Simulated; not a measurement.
# Mg2Cu4O6, PBE +U: a self-consistent calculation at fixed positions

Program: an electronic-structure code (development build), plane waves with its own PAW datasets. The cell is strained, with displaced atoms. It was generated, and needn't be a real material.

## Input

Lengths are in Å, energies in eV and positions fractional. Keys for the starting density, mixing and convergence are left out.

```yaml
crystal:
  lattice:
    - [3.951504, -0.017799, -0.053056]
    - [-0.041606, 9.494169, 0.098841]
    - [-0.042312, 0.033722, 3.196074]
  atoms:
    - { symbol: Mg, position: [0.226571, 0.257366, 0.36794] }
    - { symbol: Mg, position: [0.764133, 0.772172, 0.625409] }
    - { symbol: Cu, position: [0.718207, 0.083315, 0.937271] }
    - { symbol: Cu, position: [0.776974, 0.435734, 0.842773] }
    - { symbol: Cu, position: [0.289399, 0.922947, 0.194609] }
    - { symbol: Cu, position: [0.247685, 0.570496, 0.1532] }
    - { symbol: O, position: [0.76797, 0.241835, 0.423919] }
    - { symbol: O, position: [0.213962, 0.740566, 0.489162] }
    - { symbol: O, position: [0.25767, 0.080985, 0.879626] }
    - { symbol: O, position: [0.290392, 0.402562, 0.847534] }
    - { symbol: O, position: [0.736676, 0.909973, 0.175649] }
    - { symbol: O, position: [0.744514, 0.613928, 0.093736] }
kpoints:
  mp_grid: { grid: [5, 2, 6], shift: [0.0, 0.0, 0.5] }
magnetization:
  spin_polarized: true
scf:
  occupations: { method: fermi_dirac }
hamiltonian:
  pseudopotentials: { kind: paw }
  xc: pbe
  hubbard:
    projectors: all-electron-ortho-atomic
    sites: [{ species: Cu, l: d, u_eff: 5.73 }]
basis:
  ecutwfc: 420
```

## Result

- Free energy: -33745.8528 eV per cell, -2812.1544 eV per atom (its zero depends on the PAW datasets)
- Energy extrapolated to zero smearing: -33745.8274 eV per cell
- Valence electrons: 132
- k-points at the start of the run: 30
- Spin: collinear
- Total spin moment of the cell: about -3.3 μB

Electrons near each atom are the smooth valence density's integral over a sphere (radii in Å: Mg 1.40, Cu 1.40, O 0.95). The spheres may overlap, only waves up to 11 Å⁻¹ are summed, and the values aren't ionic charges. The spin moments are the program's own, from other spheres that don't overlap.

| Atom | Electrons | Spin moment, μB |
|---|---|---|
| Mg 1 | 9.80 | 0.00 |
| Mg 2 | 9.95 | 0.00 |
| Cu 3 | 19.36 | -0.58 |
| Cu 4 | 18.93 | -0.50 |
| Cu 5 | 19.61 | -0.42 |
| Cu 6 | 19.05 | -0.54 |
| O 7 | 5.68 | -0.15 |
| O 8 | 5.70 | -0.15 |
| O 9 | 5.75 | -0.17 |
| O 10 | 5.73 | -0.19 |
| O 11 | 5.83 | -0.16 |
| O 12 | 5.68 | -0.25 |

Long-wave Fourier components of the smooth valence density, as its integral over the cell times exp(-iG·r), in electrons:

| h k l | d, Å | Re | Im |
|---|---|---|---|
| 0 1 0 | 9.492 | 0.34 | 0.70 |
| 0 2 0 | 4.746 | 20.5 | 0.31 |
| 1 0 0 | 3.950 | -2.69 | 0.29 |
| 1 -1 0 | 3.658 | -19.1 | 2.34 |
| 1 1 0 | 3.636 | 2.87 | 1.20 |
| 0 0 1 | 3.195 | 28.5 | -10.5 |
| 0 3 0 | 3.164 | -5.45 | 0.35 |
| 1 -2 0 | 3.049 | -7.18 | -1.58 |
| 0 1 1 | 3.047 | 14.7 | -12.8 |
| 1 2 0 | 3.024 | -3.87 | -1.18 |
| 0 1 -1 | 3.009 | -14.0 | 4.44 |
| 0 2 1 | 2.676 | 37.1 | -11.2 |
| 0 2 -1 | 2.625 | 41.7 | -9.91 |
| 1 0 -1 | 2.517 | 29.7 | 4.68 |

This state isn't known to be the ground state.
